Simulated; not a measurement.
# Se8Ti2Zr2S, PBE: a self-consistent calculation at fixed positions

Program: an electronic-structure code (development build), plane waves with its own PAW datasets. The cell is a crystal's, with a point defect. It was generated, and needn't be a real material.

## Input

Lengths are in Å, energies in eV and positions fractional. Keys for the starting density, mixing and convergence are left out.

```yaml
crystal:
  lattice:
    - [6.175359, 0.006955, 0.23472]
    - [0.008367, 7.565636, -0.089795]
    - [0.238568, -0.075869, 6.415306]
  atoms:
    - { symbol: Se, position: [0.243481, 0.991427, 0.343814] }
    - { symbol: Se, position: [0.254416, 0.504337, 0.333828] }
    - { symbol: Se, position: [0.750829, 0.000942, 0.685464] }
    - { symbol: Se, position: [0.743219, 0.502664, 0.677051] }
    - { symbol: Ti, position: [0.00649, 0.996787, 0.004826] }
    - { symbol: Ti, position: [0.970795, 0.496774, 0.993496] }
    - { symbol: Se, position: [0.234351, 0.249458, 0.824544] }
    - { symbol: Se, position: [0.253311, 0.746712, 0.81688] }
    - { symbol: Se, position: [0.766526, 0.255074, 0.165803] }
    - { symbol: Se, position: [0.747952, 0.758073, 0.160601] }
    - { symbol: Zr, position: [0.999435, 0.253018, 0.483327] }
    - { symbol: Zr, position: [0.010303, 0.738662, 0.491176] }
    - { symbol: S, position: [0.489319, 0.565751, 0.940605] }
kpoints:
  mp_grid: { grid: [3, 3, 3], shift: [0.0, 0.5, 0.5] }
magnetization:
  spin_polarized: false
scf:
  occupations: { method: fermi_dirac }
  lower_state_search: "off"
hamiltonian:
  pseudopotentials: { kind: paw }
  xc: pbe
basis:
  ecutwfc: 420
```

## Result

- Free energy: -58032.5418 eV per cell, -4464.0417 eV per atom (its zero depends on the PAW datasets)
- Energy extrapolated to zero smearing: -58032.4309 eV per cell
- Valence electrons: 182
- k-points at the start of the run: 14
- Spin: not polarised

Electrons near each atom are the smooth valence density's integral over a sphere (radii in Å: Se 1.40, Ti 1.40, Zr 1.40, S 1.32). The spheres may overlap, only waves up to 11 Å⁻¹ are summed, and the values aren't ionic charges.

| Atom | Electrons |
|---|---|
| Se 1 | 15.14 |
| Se 2 | 15.17 |
| Se 3 | 15.04 |
| Se 4 | 15.27 |
| Ti 5 | 10.78 |
| Ti 6 | 10.86 |
| Se 7 | 15.06 |
| Se 8 | 15.23 |
| Se 9 | 15.15 |
| Se 10 | 15.10 |
| Zr 11 | 10.07 |
| Zr 12 | 10.14 |
| S 13 | 5.39 |

Long-wave Fourier components of the smooth valence density, as its integral over the cell times exp(-iG·r), in electrons:

| h k l | d, Å | Re | Im |
|---|---|---|---|
| 0 1 0 | 7.564 | -5.58 | 3.34 |
| 0 0 1 | 6.400 | 5.68 | 3.40 |
| 1 0 0 | 6.162 | 37.3 | 0.54 |
| 0 1 -1 | 4.944 | -2.26 | 2.29 |
| 0 1 1 | 4.830 | -3.58 | -1.02 |
| 1 1 0 | 4.786 | 6.31 | -6.06 |
| 1 -1 0 | 4.769 | 3.09 | 3.64 |
| 1 0 1 | 4.616 | -1.15 | 3.53 |
| 1 0 -1 | 4.281 | -0.58 | 10.1 |
| 1 -1 1 | 3.966 | 4.71 | 3.85 |
| 1 1 1 | 3.915 | 1.56 | -3.52 |
| 0 2 0 | 3.782 | 4.58 | -1.06 |
| 1 1 -1 | 3.756 | 0.89 | -2.52 |
| 1 -1 -1 | 3.697 | 4.90 | 1.02 |

This state isn't known to be the ground state.
